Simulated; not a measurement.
# B4La2Ir5, r2SCAN +U: a self-consistent calculation at fixed positions

Program: an electronic-structure code (development build), plane waves with its own PAW datasets. The cell is a known structure type with other elements put in, then strained and with its atoms displaced. It was generated, and needn't be a real material.

## Input

Lengths are in Å, energies in eV and positions fractional. Keys for the starting density, mixing and convergence are left out.

```yaml
crystal:
  lattice:
    - [-0.001012, 5.392275, -0.043185]
    - [5.12494, -2.697097, 0.012634]
    - [1.035144, 2.742389, -5.513332]
  atoms:
    - { symbol: B, position: [0.396005, 0.606672, 0.835734] }
    - { symbol: B, position: [0.620621, 0.398563, 0.154971] }
    - { symbol: La, position: [0.073179, 0.805569, 0.646842] }
    - { symbol: La, position: [0.924798, 0.197239, 0.349318] }
    - { symbol: Ir, position: [0.456689, 0.275402, 0.875093] }
    - { symbol: Ir, position: [0.044522, 0.719103, 0.133848] }
    - { symbol: Ir, position: [0.542472, 0.719779, 0.135922] }
    - { symbol: Ir, position: [0.962013, 0.287192, 0.869179] }
    - { symbol: Ir, position: [0.492765, 0.496772, 0.506901] }
    - { symbol: B, position: [0.45788, 0.057884, 0.14588] }
    - { symbol: B, position: [0.539691, 0.939851, 0.861176] }
kpoints:
  mp_grid: { grid: [4, 4, 4], shift: [0.0, 0.0, 0.0] }
magnetization:
  spin_polarized: false
scf:
  occupations: { method: fermi_dirac, width: 0.1284 }
  lower_state_search: "off"
hamiltonian:
  pseudopotentials: { kind: paw }
  xc: r2scan
  hubbard: { projectors: atomic, sites: [{ species: Ir, l: d, u_eff: 3.61 }] }
basis:
  ecutwfc: 500
```

## Result

- Free energy: -72895.2934 eV per cell, -6626.8449 eV per atom (its zero depends on the PAW datasets)
- Energy extrapolated to zero smearing: -72895.1663 eV per cell
- Valence electrons: 119
- k-points at the start of the run: 36
- Spin: not polarised

Electrons near each atom are the smooth valence density's integral over a sphere (radii in Å: B 1.15, La 1.40, Ir 1.40). The spheres may overlap, only waves up to 11 Å⁻¹ are summed, and the values aren't ionic charges.

| Atom | Electrons |
|---|---|
| B 1 | 3.47 |
| B 2 | 3.45 |
| La 3 | 8.29 |
| La 4 | 8.30 |
| Ir 5 | 16.61 |
| Ir 6 | 16.59 |
| Ir 7 | 16.59 |
| Ir 8 | 16.62 |
| Ir 9 | 16.65 |
| B 10 | 3.39 |
| B 11 | 3.39 |

Eigenvalues of the Hubbard occupation matrices (for one spin):

- Ir 5 5d: 0.83 0.86 0.89 0.92 0.94
- Ir 6 5d: 0.83 0.86 0.88 0.92 0.94
- Ir 7 5d: 0.83 0.86 0.88 0.93 0.94
- Ir 8 5d: 0.83 0.86 0.88 0.92 0.94
- Ir 9 5d: 0.83 0.85 0.90 0.92 0.92

Long-wave Fourier components of the smooth valence density, as its integral over the cell times exp(-iG·r), in electrons:

| h k l | d, Å | Re | Im |
|---|---|---|---|
| 0 0 1 | 5.489 | 20.8 | -0.35 |
| 0 1 0 | 5.034 | -19.3 | -0.19 |
| 1 0 1 | 4.529 | 8.25 | 0.04 |
| 1 -1 0 | 4.490 | 8.46 | 0.14 |
| 1 -1 1 | 4.254 | -8.88 | -0.26 |
| 1 0 0 | 4.202 | -8.42 | -0.96 |
| 0 1 1 | 4.113 | 28.5 | -1.13 |
| 0 1 -1 | 3.406 | -18.3 | -0.07 |
| 1 0 2 | 3.054 | -13.7 | 0.10 |
| 1 -1 -1 | 3.011 | -13.7 | -0.99 |
| 1 1 1 | 2.873 | -17.3 | -0.80 |
| 1 -2 0 | 2.869 | -16.2 | -0.96 |
| 1 -1 2 | 2.803 | 0.37 | -1.90 |
| 1 0 -1 | 2.764 | -0.03 | 0.28 |

This state isn't known to be the ground state.
